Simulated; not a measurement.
# Hf, r2SCAN: a self-consistent calculation at fixed positions

Program: an electronic-structure code (development build), plane waves with its own PAW datasets. The cell is a known structure type with other elements put in, at an estimated volume. It was generated, and needn't be a real material.

## Input

Lengths are in Å, energies in eV and positions fractional. Keys for the starting density, mixing and convergence are left out.

```yaml
crystal:
  lattice:
    - [0.0, 2.392875, 2.392875]
    - [2.392875, 0.0, 2.392875]
    - [2.392875, 2.392875, 0.0]
  atoms:
    - { symbol: Hf, position: [0.0, 0.0, 0.0] }
kpoints:
  mp_grid: { grid: [6, 6, 6], shift: [0.0, 0.0, 0.0] }
magnetization:
  spin_polarized: false
scf:
  occupations: { method: methfessel_paxton, width: 0.2802 }
  lower_state_search: "off"
hamiltonian:
  pseudopotentials: { kind: paw }
  xc: r2scan
basis:
  ecutwfc: 500
```

## Result

- Free energy: -15732.7077 eV per cell, -15732.7077 eV per atom (its zero depends on the PAW datasets)
- Energy extrapolated to zero smearing: -15732.7053 eV per cell
- Valence electrons: 26
- k-points at the start of the run: 16
- Spin: not polarised

Electrons near each atom are the smooth valence density's integral over a sphere (radii in Å: Hf 1.40). The spheres may overlap, only waves up to 11 Å⁻¹ are summed, and the values aren't ionic charges.

| Atom | Electrons |
|---|---|
| Hf 1 | 23.68 |

Long-wave Fourier components of the smooth valence density, as its integral over the cell times exp(-iG·r), in electrons:

| h k l | d, Å | Re | Im |
|---|---|---|---|
| 0 1 0 | 2.763 | 16.3 | 0.00 |
| 1 0 0 | 2.763 | 16.3 | 0.00 |
| 1 1 1 | 2.763 | 16.3 | 0.00 |
| 0 0 1 | 2.763 | 16.3 | 0.00 |
| 0 1 1 | 2.393 | 14.5 | 0.00 |
| 1 0 1 | 2.393 | 14.5 | 0.00 |
| 1 1 0 | 2.393 | 14.5 | 0.00 |
| 1 -1 0 | 1.692 | 9.80 | 0.00 |
| 0 1 -1 | 1.692 | 9.80 | 0.00 |
| 1 0 -1 | 1.692 | 9.80 | 0.00 |
| 1 2 1 | 1.692 | 9.80 | 0.00 |
| 2 1 1 | 1.692 | 9.80 | 0.00 |
| 1 1 2 | 1.692 | 9.80 | 0.00 |
| 0 2 1 | 1.443 | 7.24 | 0.00 |

This state isn't known to be the ground state.
